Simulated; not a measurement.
# Ni4B4Dy2, PBE +U: a self-consistent calculation at fixed positions

Program: an electronic-structure code (development build), plane waves with its own PAW datasets. The cell is a known structure type with other elements put in, at an estimated volume. It was generated, and needn't be a real material.

## Input

Lengths are in Å, energies in eV and positions fractional. Keys for the starting density, mixing and convergence are left out.

```yaml
crystal:
  lattice:
    - [0.0, 3.64341487, 0.0]
    - [3.64341487, 0.0, 0.0]
    - [3.64341588, 3.64341588, -8.99711582]
  atoms:
    - { symbol: Ni, position: [0.75, 0.25, 0.25], spin: 2.0 }
    - { symbol: Ni, position: [0.75, 0.25, 0.75], spin: 2.0 }
    - { symbol: Ni, position: [0.25, 0.75, 0.25], spin: 2.0 }
    - { symbol: Ni, position: [0.25, 0.75, 0.75], spin: 2.0 }
    - { symbol: B, position: [0.375, 0.375, 0.125], spin: 0.0 }
    - { symbol: B, position: [0.375, 0.375, 0.625], spin: 0.0 }
    - { symbol: B, position: [0.625, 0.625, 0.375], spin: 0.0 }
    - { symbol: B, position: [0.625, 0.625, 0.875], spin: 0.0 }
    - { symbol: Dy, position: [0.0, 0.0, 0.0], spin: 5.0 }
    - { symbol: Dy, position: [0.0, 0.0, 0.5], spin: 5.0 }
kpoints:
  mp_grid: { grid: [5, 5, 2], shift: [0.5, 0.5, 0.5] }
magnetization:
  spin_polarized: true
scf:
  occupations: { method: fermi_dirac, width: 0.0428 }
hamiltonian:
  pseudopotentials: { kind: paw }
  xc: pbe
  hubbard:
    projectors: all-electron-ortho-atomic
    sites:
      - { species: Dy, l: f, u_eff: 2.82 }
      - { species: Ni, l: d, u_eff: 2.06 }
basis:
  ecutwfc: 420
```

## Result

- Free energy: -45191.8543 eV per cell, -4519.1854 eV per atom (its zero depends on the PAW datasets)
- Energy extrapolated to zero smearing: -45191.8348 eV per cell
- Valence electrons: 124
- k-points at the start of the run: 25 (the crystal's symmetry wasn't imposed)
- Spin: collinear
- Total spin moment of the cell: about 10.6 μB

Electrons near each atom are the smooth valence density's integral over a sphere (radii in Å: Ni 1.38, B 1.15, Dy 1.40). The spheres may overlap, only waves up to 11 Å⁻¹ are summed, and the values aren't ionic charges. The spin moments are the program's own, from other spheres that don't overlap.

| Atom | Electrons | Spin moment, μB |
|---|---|---|
| Ni 1 | 18.18 | 0.13 |
| Ni 2 | 18.18 | 0.13 |
| Ni 3 | 18.18 | 0.13 |
| Ni 4 | 18.18 | 0.13 |
| B 5 | 2.74 | 0.00 |
| B 6 | 2.74 | 0.00 |
| B 7 | 2.74 | 0.00 |
| B 8 | 2.74 | 0.00 |
| Dy 9 | 17.80 | 4.99 |
| Dy 10 | 17.80 | 4.99 |

Long-wave Fourier components of the smooth valence density, as its integral over the cell times exp(-iG·r), in electrons:

| h k l | d, Å | Re | Im |
|---|---|---|---|
| 0 0 2 | 4.499 | -31.5 | 0.00 |
| 1 0 2 | 3.377 | 22.5 | 0.00 |
| 0 1 2 | 3.377 | 22.5 | 0.00 |
| 0 1 0 | 3.377 | 22.6 | 0.00 |
| 1 0 0 | 3.377 | 22.5 | 0.00 |
| 1 -1 0 | 2.576 | -24.1 | 0.00 |
| 1 1 2 | 2.576 | -24.1 | 0.00 |
| 1 0 4 | 2.316 | 22.2 | 0.00 |
| 0 1 4 | 2.316 | 22.2 | 0.00 |
| 0 1 -2 | 2.316 | 22.2 | 0.00 |
| 1 0 -2 | 2.316 | 22.2 | 0.00 |
| 0 0 4 | 2.249 | 62.1 | 0.00 |
| 1 1 4 | 2.236 | 64.9 | 0.00 |
| 1 -1 2 | 2.236 | 64.9 | 0.00 |

This state isn't known to be the ground state. An open f shell has many self-consistent states, and a run often ends in a higher one.
